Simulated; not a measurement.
# NiBr3Cs, PBE: a self-consistent calculation at fixed positions

Program: an electronic-structure code (development build), plane waves with its own PAW datasets. The cell is a known structure type with other elements put in, at an estimated volume. It was generated, and needn't be a real material.

## Input

Lengths are in Å, energies in eV and positions fractional. Keys for the starting density, mixing and convergence are left out.

```yaml
crystal:
  lattice:
    - [5.15028641, 0.0, 0.0]
    - [0.0, 5.15028641, 0.0]
    - [0.0, 0.0, 5.15028641]
  atoms:
    - { symbol: Ni, position: [0.0, 0.0, 0.0], spin: 2.0 }
    - { symbol: Br, position: [0.5, 0.0, 0.0] }
    - { symbol: Br, position: [0.0, 0.5, 0.0] }
    - { symbol: Br, position: [0.0, 0.0, 0.5] }
    - { symbol: Cs, position: [0.5, 0.5, 0.5] }
kpoints:
  mp_grid: { grid: [4, 4, 4], shift: [0.0, 0.0, 0.0] }
magnetization:
  spin_polarized: true
scf:
  occupations: { method: gaussian, width: 0.0142 }
hamiltonian:
  pseudopotentials: { kind: paw }
  xc: pbe
basis:
  ecutwfc: 420
```

## Result

- Free energy: -19864.2799 eV per cell, -3972.8560 eV per atom (its zero depends on the PAW datasets)
- Energy extrapolated to zero smearing: -19864.2799 eV per cell
- Valence electrons: 48
- k-points at the start of the run: 10
- Spin: collinear
- Total spin moment of the cell: about 0.5 μB

Electrons near each atom are the smooth valence density's integral over a sphere (radii in Å: Ni 1.38, Br 1.40, Cs 1.40). The spheres may overlap, only waves up to 11 Å⁻¹ are summed, and the values aren't ionic charges. The spin moments are the program's own, from other spheres that don't overlap.

| Atom | Electrons | Spin moment, μB |
|---|---|---|
| Ni 1 | 17.24 | 0.45 |
| Br 2 | 6.11 | 0.02 |
| Br 3 | 6.11 | 0.02 |
| Br 4 | 6.11 | 0.02 |
| Cs 5 | 6.68 | 0.00 |

Long-wave Fourier components of the smooth valence density, as the integral over the cell of the density times exp(-iG·r), in electrons:

| h k l | d, Å | Re | Im |
|---|---|---|---|
| 0 0 1 | 5.150 | 15.3 | 0.00 |
| 0 1 0 | 5.150 | 15.3 | 0.00 |
| 1 0 0 | 5.150 | 15.3 | 0.00 |
| 0 1 1 | 3.642 | 14.9 | 0.00 |
| 0 1 -1 | 3.642 | 14.9 | 0.00 |
| 1 0 1 | 3.642 | 14.9 | 0.00 |
| 1 0 -1 | 3.642 | 14.9 | 0.00 |
| 1 1 0 | 3.642 | 14.9 | 0.00 |
| 1 -1 0 | 3.642 | 14.9 | 0.00 |
| 1 1 1 | 2.974 | 2.13 | 0.00 |
| 1 1 -1 | 2.974 | 2.13 | 0.00 |
| 1 -1 1 | 2.974 | 2.13 | 0.00 |
| 1 -1 -1 | 2.974 | 2.13 | 0.00 |
| 0 0 2 | 2.575 | 20.6 | 0.00 |

This state isn't known to be the ground state.
